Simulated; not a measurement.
# Y2Ru4Ge4, PBE: a self-consistent calculation at fixed positions

Program: an electronic-structure code (development build), plane waves with its own PAW datasets. The cell is strained, with displaced atoms. It was generated, and needn't be a real material.

## Input

Lengths are in Å, energies in eV and positions fractional. Keys for the starting density, mixing and convergence are left out.

```yaml
crystal:
  lattice:
    - [-2.083316, 6.260482, 4.854485]
    - [4.156927, -0.00297, -0.000341]
    - [2.077375, 2.076521, -4.843757]
  atoms:
    - { symbol: "Y", position: [0.986914, 0.99459, 0.005385] }
    - { symbol: "Y", position: [0.498361, 0.937202, 0.533926] }
    - { symbol: Ru, position: [0.394539, 0.245644, 0.872088] }
    - { symbol: Ru, position: [0.850824, 0.18934, 0.378623] }
    - { symbol: Ru, position: [0.141856, 0.726545, 0.639218] }
    - { symbol: Ru, position: [0.599861, 0.706251, 0.129003] }
    - { symbol: Ge, position: [0.199402, 0.394407, 0.476186] }
    - { symbol: Ge, position: [0.682022, 0.401944, 0.876123] }
    - { symbol: Ge, position: [0.323246, 0.578083, 0.025106] }
    - { symbol: Ge, position: [0.79326, 0.638815, 0.556045] }
kpoints:
  mp_grid: { grid: [3, 5, 4], shift: [0.5, 0.0, 0.5] }
magnetization:
  spin_polarized: false
scf:
  occupations: { method: fermi_dirac }
  lower_state_search: "off"
hamiltonian:
  pseudopotentials: { kind: paw }
  xc: pbe
basis:
  ecutwfc: 420
```

## Result

- Free energy: -48392.6946 eV per cell, -4839.2695 eV per atom (its zero depends on the PAW datasets)
- Energy extrapolated to zero smearing: -48392.6029 eV per cell
- Valence electrons: 142
- k-points at the start of the run: 30
- Spin: not polarised

Electrons near each atom are the smooth valence density's integral over a sphere (radii in Å: Y 1.40, Ru 1.40, Ge 1.40). The spheres may overlap, only waves up to 11 Å⁻¹ are summed, and the values aren't ionic charges.

| Atom | Electrons |
|---|---|
| Y 1 | 8.83 |
| Y 2 | 9.00 |
| Ru 3 | 15.83 |
| Ru 4 | 15.39 |
| Ru 5 | 15.67 |
| Ru 6 | 15.59 |
| Ge 7 | 13.79 |
| Ge 8 | 13.81 |
| Ge 9 | 14.33 |
| Ge 10 | 14.07 |

Long-wave Fourier components of the smooth valence density, as its integral over the cell times exp(-iG·r), in electrons:

| h k l | d, Å | Re | Im |
|---|---|---|---|
| 1 0 0 | 7.666 | -9.26 | 1.06 |
| 0 0 1 | 5.101 | -2.38 | 11.4 |
| 1 0 -1 | 4.846 | -36.8 | -0.24 |
| 2 0 0 | 3.833 | -18.1 | 0.82 |
| 1 0 1 | 3.826 | -13.6 | -5.33 |
| 1 -1 -1 | 3.821 | -13.3 | 0.86 |
| 0 1 0 | 3.820 | -21.6 | 3.56 |
| 1 -1 0 | 3.655 | 7.66 | 6.02 |
| 0 1 1 | 3.651 | -3.10 | -9.29 |
| 2 0 -1 | 3.519 | 9.48 | 8.77 |
| 2 -1 -1 | 3.227 | 4.78 | -11.9 |
| 1 1 0 | 3.224 | 6.70 | 3.98 |
| 2 -1 0 | 2.946 | 9.31 | 6.24 |
| 1 1 1 | 2.941 | 10.1 | -2.60 |

This state isn't known to be the ground state.
